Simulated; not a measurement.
# PCe, r2SCAN: a self-consistent calculation at fixed positions

Program: an electronic-structure code (development build), plane waves with its own PAW datasets. The cell is a crystal's, with a point defect. It was generated, and needn't be a real material.

## Input

Lengths are in Å, energies in eV and positions fractional. Keys for the starting density, mixing and convergence are left out.

```yaml
crystal:
  lattice:
    - [0.173701, 3.021091, 3.018512]
    - [3.00793, 0.113334, 3.078879]
    - [3.084405, 3.157933, 0.036859]
  atoms:
    - { symbol: P, position: [0.452392, 0.448264, 0.528807] }
    - { symbol: Ce, position: [0.89988, 0.087022, 0.974197] }
kpoints:
  mp_grid: { grid: [5, 5, 5], shift: [0.0, 0.0, 0.0] }
magnetization:
  spin_polarized: false
scf:
  occupations: { method: fermi_dirac }
  lower_state_search: standard
hamiltonian:
  pseudopotentials: { kind: paw }
  xc: r2scan
basis:
  ecutwfc: 500
```

## Result

- Free energy: -7351.7056 eV per cell, -3675.8528 eV per atom (its zero depends on the PAW datasets)
- Energy extrapolated to zero smearing: -7351.5930 eV per cell
- Valence electrons: 17
- k-points at the start of the run: 63
- Spin: not polarised

Electrons near each atom are the smooth valence density's integral over a sphere (radii in Å: P 1.39, Ce 1.40). The spheres may overlap, only waves up to 11 Å⁻¹ are summed, and the values aren't ionic charges.

| Atom | Electrons |
|---|---|
| P 1 | 4.60 |
| Ce 2 | 9.28 |

Long-wave Fourier components of the smooth valence density, as the integral over the cell of the density times exp(-iG·r), in electrons:

| h k l | d, Å | Re | Im |
|---|---|---|---|
| 1 1 1 | 3.597 | 3.37 | 0.30 |
| 0 0 1 | 3.537 | 3.21 | 1.41 |
| 0 1 0 | 3.418 | 2.46 | -3.70 |
| 1 0 0 | 3.327 | 2.13 | 2.48 |
| 1 1 0 | 3.029 | 6.10 | 1.51 |
| 1 0 1 | 3.025 | 5.11 | 3.45 |
| 0 1 1 | 2.950 | 5.82 | -1.36 |
| 1 1 2 | 2.206 | 2.54 | 1.02 |
| 0 1 -1 | 2.151 | 1.97 | -1.07 |
| 1 2 1 | 2.149 | 2.27 | -0.25 |
| 2 1 1 | 2.130 | 1.58 | 1.80 |
| 1 0 -1 | 2.079 | 1.92 | 0.97 |
| 1 -1 0 | 2.029 | 0.94 | 1.46 |
| 2 1 2 | 1.865 | 0.55 | 0.91 |

This state isn't known to be the ground state. Spin polarisation was switched off, and a magnetic state may lie much lower.
